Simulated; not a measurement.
# I2Ag2O8H2, PBE: a self-consistent calculation at fixed positions

Program: an electronic-structure code (development build), plane waves with its own PAW datasets. The cell is a known structure type with other elements put in, then strained and with its atoms displaced. It was generated, and needn't be a real material.

## Input

Lengths are in Å, energies in eV and positions fractional. Keys for the starting density, mixing and convergence are left out.

```yaml
crystal:
  lattice:
    - [4.720479, 0.00313, 0.015161]
    - [2.356479, -5.751278, 0.004072]
    - [-0.018404, -0.003951, -6.423273]
  atoms:
    - { symbol: I, position: [0.770125, 0.391014, 0.643045] }
    - { symbol: I, position: [0.160187, 0.612014, 0.145373] }
    - { symbol: Ag, position: [0.463723, 0.999899, 0.894628] }
    - { symbol: Ag, position: [0.466237, 0.001047, 0.395116] }
    - { symbol: O, position: [0.701916, 0.111838, 0.644914] }
    - { symbol: O, position: [0.816654, 0.886671, 0.144823] }
    - { symbol: O, position: [0.041272, 0.310711, 0.430341] }
    - { symbol: O, position: [0.353018, 0.687239, 0.933506] }
    - { symbol: O, position: [0.572781, 0.318457, 0.427973] }
    - { symbol: O, position: [0.887858, 0.685468, 0.924941] }
    - { symbol: O, position: [0.208542, 0.175459, 0.144086] }
    - { symbol: O, position: [0.382911, 0.824047, 0.648327] }
    - { symbol: H, position: [0.033175, 0.329844, 0.139423] }
    - { symbol: H, position: [0.363871, 0.668052, 0.641061] }
kpoints:
  mp_grid: { grid: [4, 3, 3], shift: [0.5, 0.0, 0.0] }
magnetization:
  spin_polarized: false
scf:
  occupations: { method: fermi_dirac }
  lower_state_search: "off"
hamiltonian:
  pseudopotentials: { kind: paw }
  xc: pbe
basis:
  ecutwfc: 420
```

## Result

- Free energy: -34750.1441 eV per cell, -2482.1532 eV per atom (its zero depends on the PAW datasets)
- Energy extrapolated to zero smearing: -34750.0290 eV per cell
- Valence electrons: 122
- k-points at the start of the run: 18
- Spin: not polarised

Electrons near each atom are the smooth valence density's integral over a sphere (radii in Å: I 1.40, Ag 1.40, O 0.95, H 0.66). The spheres may overlap, only waves up to 11 Å⁻¹ are summed, and the values aren't ionic charges.

| Atom | Electrons |
|---|---|
| I 1 | 16.03 |
| I 2 | 16.03 |
| Ag 3 | 18.32 |
| Ag 4 | 18.28 |
| O 5 | 5.68 |
| O 6 | 5.69 |
| O 7 | 5.74 |
| O 8 | 5.75 |
| O 9 | 5.74 |
| O 10 | 5.70 |
| O 11 | 5.81 |
| O 12 | 5.80 |
| H 13 | 1.01 |
| H 14 | 1.00 |

Long-wave Fourier components of the smooth valence density, as its integral over the cell times exp(-iG·r), in electrons:

| h k l | d, Å | Re | Im |
|---|---|---|---|
| 0 0 1 | 6.423 | -0.08 | 0.00 |
| 0 1 0 | 5.753 | 15.7 | 0.18 |
| 1 0 0 | 4.369 | -22.1 | -4.24 |
| 1 1 0 | 4.365 | -21.9 | -4.17 |
| 0 1 1 | 4.288 | 1.45 | 25.0 |
| 0 1 -1 | 4.283 | -0.91 | 24.8 |
| 1 0 -1 | 3.623 | 25.5 | -4.75 |
| 1 1 -1 | 3.619 | -25.6 | 4.56 |
| 1 0 1 | 3.602 | -7.79 | -26.0 |
| 1 1 1 | 3.602 | 8.16 | 25.1 |
| 0 0 2 | 3.212 | 8.21 | 0.81 |
| 1 -1 0 | 2.978 | -42.2 | -3.83 |
| 1 2 0 | 2.975 | -42.8 | -3.07 |
| 0 2 0 | 2.876 | 11.7 | -0.16 |

This state isn't known to be the ground state.
